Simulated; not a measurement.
# Se4Eu2, r2SCAN: a self-consistent calculation at fixed positions

Program: an electronic-structure code (development build), plane waves with its own PAW datasets. The cell is a known structure type with other elements put in, at an estimated volume. It was generated, and needn't be a real material.

## Input

Lengths are in Å, energies in eV and positions fractional. Keys for the starting density, mixing and convergence are left out.

```yaml
crystal:
  lattice:
    - [4.216523, 0.0, 0.0]
    - [0.0, 4.216523, 0.0]
    - [0.0, 0.0, 8.615253]
  atoms:
    - { symbol: Se, position: [0.0, 0.0, 0.0] }
    - { symbol: Se, position: [0.5, 0.5, 0.0] }
    - { symbol: Se, position: [0.5, 0.0, 0.63] }
    - { symbol: Se, position: [0.0, 0.5, 0.37] }
    - { symbol: Eu, position: [0.5, 0.0, 0.27] }
    - { symbol: Eu, position: [0.0, 0.5, 0.73] }
kpoints:
  mp_grid: { grid: [4, 4, 2], shift: [0.5, 0.5, 0.0] }
magnetization:
  spin_polarized: false
scf:
  occupations: { method: fermi_dirac, width: 0.0672 }
  lower_state_search: standard
hamiltonian:
  pseudopotentials: { kind: paw }
  xc: r2scan
basis:
  ecutwfc: 500
```

## Result

- Free energy: -39468.3200 eV per cell, -6578.0533 eV per atom (its zero depends on the PAW datasets)
- Energy extrapolated to zero smearing: -39468.2791 eV per cell
- Valence electrons: 98
- k-points at the start of the run: 16 (the crystal's symmetry wasn't imposed)
- Spin: not polarised

Electrons near each atom are the smooth valence density's integral over a sphere (radii in Å: Se 1.40, Eu 1.40). The spheres may overlap, only waves up to 11 Å⁻¹ are summed, and the values aren't ionic charges.

| Atom | Electrons |
|---|---|
| Se 1 | 14.91 |
| Se 2 | 14.91 |
| Se 3 | 15.10 |
| Se 4 | 15.10 |
| Eu 5 | 14.57 |
| Eu 6 | 14.57 |

Long-wave Fourier components of the smooth valence density, as the integral over the cell of the density times exp(-iG·r), in electrons:

| h k l | d, Å | Re | Im |
|---|---|---|---|
| 0 0 1 | 8.615 | 5.55 | 0.00 |
| 0 0 2 | 4.308 | 0.57 | 0.00 |
| 0 1 1 | 3.787 | 0.00 | -4.36 |
| 0 1 -1 | 3.787 | 0.00 | 4.36 |
| 1 0 1 | 3.787 | 0.00 | 4.36 |
| 1 0 -1 | 3.787 | 0.00 | -4.36 |
| 0 1 2 | 3.013 | 0.00 | -17.2 |
| 0 1 -2 | 3.013 | 0.00 | 17.2 |
| 1 0 2 | 3.013 | 0.00 | 17.2 |
| 1 0 -2 | 3.013 | 0.00 | -17.2 |
| 1 1 0 | 2.982 | -19.1 | 0.00 |
| 1 -1 0 | 2.982 | -19.1 | 0.00 |
| 0 0 3 | 2.872 | 43.9 | 0.00 |
| 1 1 1 | 2.818 | 37.4 | -0.01 |

This state isn't known to be the ground state. Spin polarisation was switched off, and a magnetic state may lie much lower.
